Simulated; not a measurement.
# Ag6Sn2, a composed functional: a self-consistent calculation at fixed positions

Program: an electronic-structure code (development build), plane waves with its own PAW datasets. The cell matches entry 9011118 of the Crystallography Open Database, at 0.970 times its volume per atom.

## Input

Lengths are in Å, energies in eV and positions fractional. Keys for the starting density, mixing and convergence are left out.

```yaml
crystal:
  lattice:
    - [5.908559, 0.0, 0.0]
    - [0.0, 4.732589, 0.0]
    - [0.0, 0.0, 5.132664]
  atoms:
    - { symbol: Ag, position: [0.0, 0.25, 0.6631] }
    - { symbol: Ag, position: [0.5, 0.25, 0.6631] }
    - { symbol: Ag, position: [0.5, 0.75, 0.3369] }
    - { symbol: Ag, position: [0.0, 0.75, 0.3369] }
    - { symbol: Ag, position: [0.25, 0.75, 0.8277] }
    - { symbol: Ag, position: [0.75, 0.25, 0.1723] }
    - { symbol: Sn, position: [0.25, 0.25, 0.1687] }
    - { symbol: Sn, position: [0.75, 0.75, 0.8313] }
kpoints:
  mp_grid: { grid: [3, 4, 4], shift: [0.0, 0.0, 0.0] }
magnetization:
  spin_polarized: false
scf:
  occupations: { method: tetrahedron }
  lower_state_search: "off"
hamiltonian:
  pseudopotentials: { kind: paw }
  xc:
    exchange: { pbe: { weight: 1.0, kappa: 1.094, mu: 0.1057 } }
    correlation: { pbe: { weight: 1.0, beta: 0.0811 } }
basis:
  ecutwfc: 420
```

## Result

- Free energy: -56808.1974 eV per cell, -7101.0247 eV per atom (its zero depends on the PAW datasets)
- Valence electrons: 142
- k-points at the start of the run: 18
- Spin: not polarised

Electrons near each atom are the smooth valence density's integral over a sphere (radii in Å: Ag 1.40, Sn 1.40). The spheres may overlap, only waves up to 11 Å⁻¹ are summed, and the values aren't ionic charges.

| Atom | Electrons |
|---|---|
| Ag 1 | 18.11 |
| Ag 2 | 18.11 |
| Ag 3 | 18.11 |
| Ag 4 | 18.11 |
| Ag 5 | 18.10 |
| Ag 6 | 18.10 |
| Sn 7 | 12.26 |
| Sn 8 | 12.26 |

Long-wave Fourier components of the smooth valence density, as its integral over the cell times exp(-iG·r), in electrons:

| h k l | d, Å | Re | Im |
|---|---|---|---|
| 0 0 1 | 5.133 | -7.57 | 0.00 |
| 1 0 1 | 3.875 | 8.83 | 0.00 |
| 1 0 -1 | 3.875 | -8.83 | 0.00 |
| 1 1 0 | 3.694 | 9.64 | 0.00 |
| 1 -1 0 | 3.694 | -9.64 | 0.00 |
| 0 1 1 | 3.479 | 6.99 | 0.00 |
| 0 1 -1 | 3.479 | -6.99 | 0.00 |
| 1 1 1 | 2.998 | 3.88 | 0.00 |
| 1 1 -1 | 2.998 | 3.88 | 0.00 |
| 1 -1 1 | 2.998 | -3.88 | 0.00 |
| 1 -1 -1 | 2.998 | -3.88 | 0.00 |
| 2 0 0 | 2.954 | 8.91 | 0.00 |
| 0 0 2 | 2.566 | -40.0 | 0.00 |
| 2 0 1 | 2.560 | -40.1 | 0.00 |

This state isn't known to be the ground state.
